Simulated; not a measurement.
# O5Li5Cd, r2SCAN: a self-consistent calculation at fixed positions

Program: an electronic-structure code (development build), plane waves with its own PAW datasets. The cell is a known structure type with other elements put in, at an estimated volume. It was generated, and needn't be a real material.

## Input

Lengths are in Å, energies in eV and positions fractional. Keys for the starting density, mixing and convergence are left out.

```yaml
crystal:
  lattice:
    - [0.0, 4.030038, 0.0]
    - [4.84032, -2.015019, 0.0]
    - [1.925771, 0.0, -5.441212]
  atoms:
    - { symbol: O, position: [0.501, 0.002, 0.929] }
    - { symbol: O, position: [0.833, 0.666, 0.307] }
    - { symbol: Li, position: [0.287, 0.574, 0.337] }
    - { symbol: Cd, position: [0.0, 0.0, 0.0] }
    - { symbol: Li, position: [0.717, 0.434, 0.655] }
    - { symbol: O, position: [0.154, 0.308, 0.664] }
    - { symbol: Li, position: [0.989, 0.978, 0.457] }
    - { symbol: Li, position: [0.67, 0.34, 0.148] }
    - { symbol: O, position: [0.849, 0.698, 0.809] }
    - { symbol: O, position: [0.139, 0.278, 0.162] }
    - { symbol: Li, position: [0.293, 0.586, 0.862] }
kpoints:
  mp_grid: { grid: [5, 4, 4], shift: [0.0, 0.5, 0.5] }
magnetization:
  spin_polarized: false
scf:
  occupations: { method: fermi_dirac }
  lower_state_search: "off"
hamiltonian:
  pseudopotentials: { kind: paw }
  xc: r2scan
basis:
  ecutwfc: 500
```

## Result

- Free energy: -12137.9247 eV per cell, -1103.4477 eV per atom (its zero depends on the PAW datasets)
- Energy extrapolated to zero smearing: -12137.8769 eV per cell
- Valence electrons: 65
- k-points at the start of the run: 40
- Spin: not polarised

Electrons near each atom are the smooth valence density's integral over a sphere (radii in Å: O 0.95, Li 1.40, Cd 1.40). The spheres may overlap, only waves up to 11 Å⁻¹ are summed, and the values aren't ionic charges.

| Atom | Electrons |
|---|---|
| O 1 | 5.62 |
| O 2 | 5.70 |
| Li 3 | 3.49 |
| Cd 4 | 19.73 |
| Li 5 | 3.91 |
| O 6 | 5.63 |
| Li 7 | 3.65 |
| Li 8 | 3.31 |
| O 9 | 5.64 |
| O 10 | 5.78 |
| Li 11 | 3.73 |

Long-wave Fourier components of the smooth valence density, as its integral over the cell times exp(-iG·r), in electrons:

| h k l | d, Å | Re | Im |
|---|---|---|---|
| 0 0 1 | 5.441 | 20.5 | 1.71 |
| 0 1 0 | 4.563 | 9.17 | -0.98 |
| 0 1 1 | 4.267 | 18.4 | 0.60 |
| 1 0 0 | 3.687 | 21.2 | 0.48 |
| 1 -1 0 | 3.687 | 21.2 | -0.48 |
| 1 0 1 | 3.263 | 7.79 | -2.55 |
| 1 -1 -1 | 3.263 | 7.79 | 2.55 |
| 0 1 -1 | 3.033 | 17.7 | -1.75 |
| 1 0 -1 | 2.877 | 6.89 | 1.70 |
| 1 -1 1 | 2.877 | 6.89 | -1.70 |
| 0 1 2 | 2.780 | 5.95 | 1.63 |
| 0 0 2 | 2.721 | 4.02 | 2.14 |
| 1 1 1 | 2.476 | 6.59 | -2.46 |
| 1 -2 -1 | 2.476 | 6.59 | 2.46 |

This state isn't known to be the ground state.
